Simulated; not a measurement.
# CoAs, r2SCAN: a self-consistent calculation at fixed positions

Program: an electronic-structure code (development build), plane waves with its own PAW datasets. The cell is a known structure type with other elements put in, at an estimated volume. It was generated, and needn't be a real material.

## Input

Lengths are in Å, energies in eV and positions fractional. Keys for the starting density, mixing and convergence are left out.

```yaml
crystal:
  lattice:
    - [0.0, 2.56347882, 2.56347882]
    - [2.56347882, 0.0, 2.56347882]
    - [2.56347882, 2.56347882, 0.0]
  atoms:
    - { symbol: Co, position: [0.0, 0.0, 0.0], spin: 4.0 }
    - { symbol: As, position: [0.5, 0.5, 0.5] }
kpoints:
  mp_grid: { grid: [6, 6, 6], shift: [0.0, 0.0, 0.0] }
magnetization:
  spin_polarized: true
scf:
  occupations: { method: fermi_dirac }
hamiltonian:
  pseudopotentials: { kind: paw }
  xc: r2scan
basis:
  ecutwfc: 500
```

## Result

- Free energy: -9995.5136 eV per cell, -4997.7568 eV per atom (its zero depends on the PAW datasets)
- Energy extrapolated to zero smearing: -9995.4960 eV per cell
- Valence electrons: 32
- k-points at the start of the run: 112 (the crystal's symmetry wasn't imposed)
- Spin: collinear
- Total spin moment of the cell: about 1.9 μB

Electrons near each atom are the smooth valence density's integral over a sphere (radii in Å: Co 1.39, As 1.40). The spheres may overlap, only waves up to 11 Å⁻¹ are summed, and the values aren't ionic charges. The spin moments are the program's own, from other spheres that don't overlap.

| Atom | Electrons | Spin moment, μB |
|---|---|---|
| Co 1 | 16.37 | 1.92 |
| As 2 | 14.18 | -0.06 |

Long-wave Fourier components of the smooth valence density, as the integral over the cell of the density times exp(-iG·r), in electrons:

| h k l | d, Å | Re | Im |
|---|---|---|---|
| 0 0 1 | 2.960 | 2.48 | 0.00 |
| 0 1 0 | 2.960 | 2.51 | 0.00 |
| 1 0 0 | 2.960 | 2.48 | 0.00 |
| 1 1 1 | 2.960 | 2.48 | 0.00 |
| 0 1 1 | 2.563 | 20.4 | 0.00 |
| 1 0 1 | 2.563 | 20.4 | 0.00 |
| 1 1 0 | 2.563 | 20.4 | 0.00 |
| 0 1 -1 | 1.813 | 15.2 | 0.00 |
| 1 0 -1 | 1.813 | 15.1 | 0.00 |
| 1 1 2 | 1.813 | 15.1 | 0.00 |
| 1 2 1 | 1.813 | 15.2 | 0.00 |
| 1 -1 0 | 1.813 | 15.2 | 0.00 |
| 2 1 1 | 1.813 | 15.1 | 0.00 |
| 0 1 2 | 1.546 | 2.05 | 0.00 |

A later search on this cell and these settings reached a state 1.4 meV per atom lower, so the state above isn't the ground state.
